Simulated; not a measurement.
# YO6H2Nb, a composed functional: a self-consistent calculation at fixed positions

Program: an electronic-structure code (development build), plane waves with its own PAW datasets. The cell is a known structure type with other elements put in, then strained and with its atoms displaced. It was generated, and needn't be a real material.

## Input

Lengths are in Å, energies in eV and positions fractional. Keys for the starting density, mixing and convergence are left out.

```yaml
crystal:
  lattice:
    - [0.001689, 3.632507, 3.65381]
    - [3.580083, 0.025086, 3.630413]
    - [3.615457, 3.644484, -0.010289]
  atoms:
    - { symbol: "Y", position: [0.995355, 0.999408, 0.003691] }
    - { symbol: O, position: [0.732262, 0.25974, 0.287618] }
    - { symbol: O, position: [0.255356, 0.722513, 0.263014] }
    - { symbol: O, position: [0.257595, 0.745297, 0.734302] }
    - { symbol: O, position: [0.731991, 0.299509, 0.722812] }
    - { symbol: O, position: [0.27226, 0.281987, 0.749089] }
    - { symbol: O, position: [0.746267, 0.738668, 0.261407] }
    - { symbol: H, position: [0.237503, 0.266866, 0.25382] }
    - { symbol: H, position: [0.757894, 0.762211, 0.734932] }
    - { symbol: Nb, position: [0.486164, 0.513349, 0.502699] }
kpoints:
  mp_grid: { grid: [3, 3, 3], shift: [0, 0, 0] }
magnetization:
  spin_polarized: false
scf:
  occupations: { method: fermi_dirac, width: 0.0881 }
hamiltonian:
  pseudopotentials: { kind: paw }
  xc:
    exchange: pbe
    correlation: pbe
    exx: [{ coeff: 0.241, omega: 0.877 }, { coeff: 0.122 }]
basis:
  ecutwfc: 420
```

## Result

The hybrid ran on the mesh above. Its free energy and density were then corrected to a 4×4×4 mesh, by adding the change that a PBE run showed between the two meshes.

- Free energy: -11817.9151 eV per cell, -1181.7915 eV per atom (its zero depends on the PAW datasets)
- Valence electrons: 62
- k-points at the start of the run: 14
- Spin: not polarised

Electrons near each atom are the smooth valence density's integral over a sphere (radii in Å: Y 1.40, O 0.95, H 0.66, Nb 1.40). The spheres may overlap, only waves up to 11 Å⁻¹ are summed, and the values aren't ionic charges.

| Atom | Electrons |
|---|---|
| Y 1 | 10.77 |
| O 2 | 5.95 |
| O 3 | 5.96 |
| O 4 | 6.03 |
| O 5 | 5.93 |
| O 6 | 6.01 |
| O 7 | 5.91 |
| H 8 | 0.28 |
| H 9 | 0.27 |
| Nb 10 | 16.14 |

Long-wave Fourier components of the smooth valence density, as its integral over the cell times exp(-iG·r), in electrons:

| h k l | d, Å | Re | Im |
|---|---|---|---|
| 0 0 1 | 4.206 | -5.17 | 0.05 |
| 1 1 1 | 4.190 | -4.39 | 0.56 |
| 1 0 0 | 4.187 | -3.95 | -0.56 |
| 0 1 0 | 4.151 | -5.99 | 1.04 |
| 1 1 0 | 3.647 | 23.6 | 1.40 |
| 1 0 1 | 3.626 | 23.5 | -1.55 |
| 0 1 1 | 3.597 | 23.3 | -1.26 |
| 2 1 1 | 2.576 | 2.97 | 1.66 |
| 1 0 -1 | 2.573 | 2.78 | 0.18 |
| 1 1 2 | 2.567 | 2.72 | -1.26 |
| 0 1 -1 | 2.567 | 3.12 | 1.18 |
| 1 2 1 | 2.549 | 2.81 | 1.24 |
| 1 -1 0 | 2.540 | 2.81 | -0.02 |
| 2 1 0 | 2.201 | 0.84 | -0.64 |

This state isn't known to be the ground state.
